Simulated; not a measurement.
# HgAg2I4, PBE: a self-consistent calculation at fixed positions

Program: an electronic-structure code (development build), plane waves with its own PAW datasets. The cell is a slab in vacuum. It was generated, and needn't be a real material.

## Input

Lengths are in Å, energies in eV and positions fractional. Keys for the starting density, mixing and convergence are left out.

```yaml
crystal:
  lattice:
    - [6.350714, 0.0, 0.0]
    - [0.056355, 6.355847, 0.0]
    - [0.0, 0.0, 21.66382817]
  atoms:
    - { symbol: Hg, position: [0.002442, 0.041191, 0.60764091] }
    - { symbol: Ag, position: [0.495542, 0.51821, 0.60560124] }
    - { symbol: Ag, position: [0.973458, 0.530361, 0.45473259] }
    - { symbol: I, position: [0.317059, 0.192883, 0.40340861] }
    - { symbol: I, position: [0.762277, 0.793399, 0.39235909] }
    - { symbol: I, position: [0.763875, 0.26642, 0.54731354] }
    - { symbol: I, position: [0.253815, 0.807855, 0.54289976] }
kpoints:
  mp_grid: { grid: [3, 3, 1], shift: [0.5, 0.0, 0.0] }
magnetization:
  spin_polarized: false
scf:
  occupations: { method: fermi_dirac }
  lower_state_search: "off"
hamiltonian:
  pseudopotentials: { kind: paw }
  xc: pbe
efield:
  axis: 3
  dipole_correction: true
basis:
  ecutwfc: 420
```

## Result

- Free energy: -59043.8447 eV per cell, -8434.8350 eV per atom (its zero depends on the PAW datasets)
- Energy extrapolated to zero smearing: -59043.7261 eV per cell
- Valence electrons: 126
- k-points at the start of the run: 5
- Spin: not polarised

Electrons near each atom are the smooth valence density's integral over a sphere (radii in Å: Hg 1.40, Ag 1.40, I 1.40). The spheres may overlap, only waves up to 11 Å⁻¹ are summed, and the values aren't ionic charges.

| Atom | Electrons |
|---|---|
| Hg 1 | 18.72 |
| Ag 2 | 17.93 |
| Ag 3 | 17.96 |
| I 4 | 14.96 |
| I 5 | 15.06 |
| I 6 | 15.19 |
| I 7 | 15.10 |

Long-wave Fourier components of the smooth valence density, as its integral over the cell times exp(-iG·r), in electrons:

| h k l | d, Å | Re | Im |
|---|---|---|---|
| 0 0 1 | 21.664 | -107 | 7.83 |
| 0 0 2 | 10.832 | 60.5 | -12.8 |
| 0 0 3 | 7.221 | -5.89 | 13.4 |
| 0 1 0 | 6.356 | -3.61 | 0.17 |
| 1 0 0 | 6.351 | 13.5 | 3.25 |
| 0 1 1 | 6.099 | 9.22 | 0.38 |
| 0 1 -1 | 6.099 | 0.93 | -0.62 |
| 1 0 1 | 6.094 | -10.8 | -3.42 |
| 1 0 -1 | 6.094 | -15.6 | -1.25 |
| 0 1 2 | 5.482 | -14.5 | -2.09 |
| 0 1 -2 | 5.482 | -2.32 | 2.46 |
| 1 0 2 | 5.478 | 9.05 | 3.44 |
| 1 0 -2 | 5.478 | 15.5 | -3.02 |
| 0 0 4 | 5.416 | -34.8 | -10.2 |

This state isn't known to be the ground state.
